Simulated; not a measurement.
# Bi6Zr2, r2SCAN: a self-consistent calculation at fixed positions

Program: an electronic-structure code (development build), plane waves with its own PAW datasets. The cell is a known structure type with other elements put in, then strained and with its atoms displaced. It was generated, and needn't be a real material.

## Input

Lengths are in Å, energies in eV and positions fractional. Keys for the starting density, mixing and convergence are left out.

```yaml
crystal:
  lattice:
    - [-0.036346, 4.936935, 0.045858]
    - [4.926553, -0.036346, -0.019875]
    - [2.488055, 2.351191, -10.702698]
  atoms:
    - { symbol: Bi, position: [0.718249, 0.229987, 0.512319] }
    - { symbol: Bi, position: [0.232, 0.73893, 0.497266] }
    - { symbol: Zr, position: [0.121381, 0.146515, 0.750271] }
    - { symbol: Zr, position: [0.858853, 0.86258, 0.241722] }
    - { symbol: Bi, position: [0.494642, 0.991705, 0.991792] }
    - { symbol: Bi, position: [0.011614, 0.486981, 0.000143] }
    - { symbol: Bi, position: [0.354592, 0.367164, 0.274832] }
    - { symbol: Bi, position: [0.640726, 0.63425, 0.738365] }
kpoints:
  mp_grid: { grid: [4, 4, 2], shift: [0.0, 0.5, 0.5] }
magnetization:
  spin_polarized: false
scf:
  occupations: { method: fermi_dirac }
  lower_state_search: "off"
hamiltonian:
  pseudopotentials: { kind: paw }
  xc: r2scan
basis:
  ecutwfc: 500
```

## Result

- Free energy: -82854.3038 eV per cell, -10356.7880 eV per atom (its zero depends on the PAW datasets)
- Energy extrapolated to zero smearing: -82854.1864 eV per cell
- Valence electrons: 114
- k-points at the start of the run: 16
- Spin: not polarised

Electrons near each atom are the smooth valence density's integral over a sphere (radii in Å: Bi 1.40, Zr 1.40). The spheres may overlap, only waves up to 11 Å⁻¹ are summed, and the values aren't ionic charges.

| Atom | Electrons |
|---|---|
| Bi 1 | 12.76 |
| Bi 2 | 12.75 |
| Zr 3 | 9.67 |
| Zr 4 | 9.64 |
| Bi 5 | 12.75 |
| Bi 6 | 12.75 |
| Bi 7 | 12.78 |
| Bi 8 | 12.78 |

Long-wave Fourier components of the smooth valence density, as its integral over the cell times exp(-iG·r), in electrons:

| h k l | d, Å | Re | Im |
|---|---|---|---|
| 0 0 1 | 10.714 | -2.60 | 1.71 |
| 0 0 2 | 5.357 | 6.11 | 0.75 |
| 1 0 0 | 4.830 | -3.43 | -0.85 |
| 0 1 1 | 4.809 | -0.86 | 0.94 |
| 0 1 0 | 4.793 | -3.72 | -0.56 |
| 1 0 1 | 4.791 | -3.17 | -0.21 |
| 1 0 -1 | 4.096 | 8.23 | 0.35 |
| 0 1 2 | 4.070 | 6.36 | -0.93 |
| 0 1 -1 | 4.040 | 3.50 | 0.21 |
| 1 0 2 | 4.026 | 7.41 | -4.25 |
| 0 0 3 | 3.571 | 5.27 | 2.20 |
| 1 -1 0 | 3.513 | -4.75 | 2.12 |
| 1 1 1 | 3.462 | -4.48 | -5.16 |
| 1 -1 -1 | 3.356 | -1.80 | 3.43 |

This state isn't known to be the ground state.
